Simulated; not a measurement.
# F4C4Na4Se4, r2SCAN: a self-consistent calculation at fixed positions

Program: an electronic-structure code (development build), plane waves with its own PAW datasets. The cell is a known structure type with other elements put in, then strained and with its atoms displaced. It was generated, and needn't be a real material.

## Input

Lengths are in Å, energies in eV and positions fractional. Keys for the starting density, mixing and convergence are left out.

```yaml
crystal:
  lattice:
    - [4.010889, 0.102428, 0.033701]
    - [0.142181, 5.614546, -0.037293]
    - [0.110882, -0.088395, 13.631491]
  atoms:
    - { symbol: F, position: [0.264693, 0.716642, 0.065285] }
    - { symbol: F, position: [0.24026, 0.771132, 0.565607] }
    - { symbol: F, position: [0.712319, 0.289652, 0.938262] }
    - { symbol: F, position: [0.737109, 0.194193, 0.434387] }
    - { symbol: C, position: [0.245563, 0.886279, 0.113658] }
    - { symbol: C, position: [0.264125, 0.613964, 0.6175] }
    - { symbol: C, position: [0.743401, 0.122173, 0.896766] }
    - { symbol: C, position: [0.73627, 0.390759, 0.380807] }
    - { symbol: Na, position: [0.257606, 0.918434, 0.386482] }
    - { symbol: Na, position: [0.258214, 0.55843, 0.896321] }
    - { symbol: Na, position: [0.7443, 0.063492, 0.615214] }
    - { symbol: Na, position: [0.768449, 0.448361, 0.104368] }
    - { symbol: Se, position: [0.288552, 0.09461, 0.188775] }
    - { symbol: Se, position: [0.257736, 0.394341, 0.681023] }
    - { symbol: Se, position: [0.724571, 0.863684, 0.814323] }
    - { symbol: Se, position: [0.746538, 0.615059, 0.316106] }
kpoints:
  mp_grid: { grid: [5, 3, 2], shift: [0.0, 0.5, 0.0] }
magnetization:
  spin_polarized: false
scf:
  occupations: { method: fermi_dirac }
  lower_state_search: "off"
hamiltonian:
  pseudopotentials: { kind: paw }
  xc: r2scan
basis:
  ecutwfc: 500
```

## Result

- Free energy: -32086.1466 eV per cell, -2005.3842 eV per atom (its zero depends on the PAW datasets)
- Energy extrapolated to zero smearing: -32085.9993 eV per cell
- Valence electrons: 144
- k-points at the start of the run: 16
- Spin: not polarised

Electrons near each atom are the smooth valence density's integral over a sphere (radii in Å: F 0.96, C 1.06, Na 1.40, Se 1.40). The spheres may overlap, only waves up to 11 Å⁻¹ are summed, and the values aren't ionic charges.

| Atom | Electrons |
|---|---|
| F 1 | 7.11 |
| F 2 | 7.13 |
| F 3 | 7.21 |
| F 4 | 6.86 |
| C 5 | 5.75 |
| C 6 | 5.98 |
| C 7 | 5.67 |
| C 8 | 4.81 |
| Na 9 | 8.31 |
| Na 10 | 8.29 |
| Na 11 | 8.28 |
| Na 12 | 8.25 |
| Se 13 | 15.74 |
| Se 14 | 15.89 |
| Se 15 | 15.20 |
| Se 16 | 15.79 |

Long-wave Fourier components of the smooth valence density, as its integral over the cell times exp(-iG·r), in electrons:

| h k l | d, Å | Re | Im |
|---|---|---|---|
| 0 0 1 | 13.629 | 0.24 | -0.57 |
| 0 0 2 | 6.815 | -13.7 | -0.15 |
| 0 1 0 | 5.609 | -1.32 | 4.84 |
| 0 1 -1 | 5.212 | -3.66 | 3.24 |
| 0 1 1 | 5.162 | -2.94 | -2.65 |
| 0 0 3 | 4.543 | 4.84 | 1.39 |
| 0 1 -2 | 4.360 | 9.84 | -1.81 |
| 0 1 2 | 4.302 | -13.1 | -2.51 |
| 1 0 0 | 4.007 | -8.61 | 0.06 |
| 1 0 1 | 3.862 | -1.92 | 0.30 |
| 1 0 -1 | 3.826 | -1.88 | 0.57 |
| 0 1 -3 | 3.554 | -30.4 | -2.26 |
| 0 1 3 | 3.507 | -25.2 | -2.41 |
| 1 0 2 | 3.480 | -30.8 | -1.58 |

This state isn't known to be the ground state.
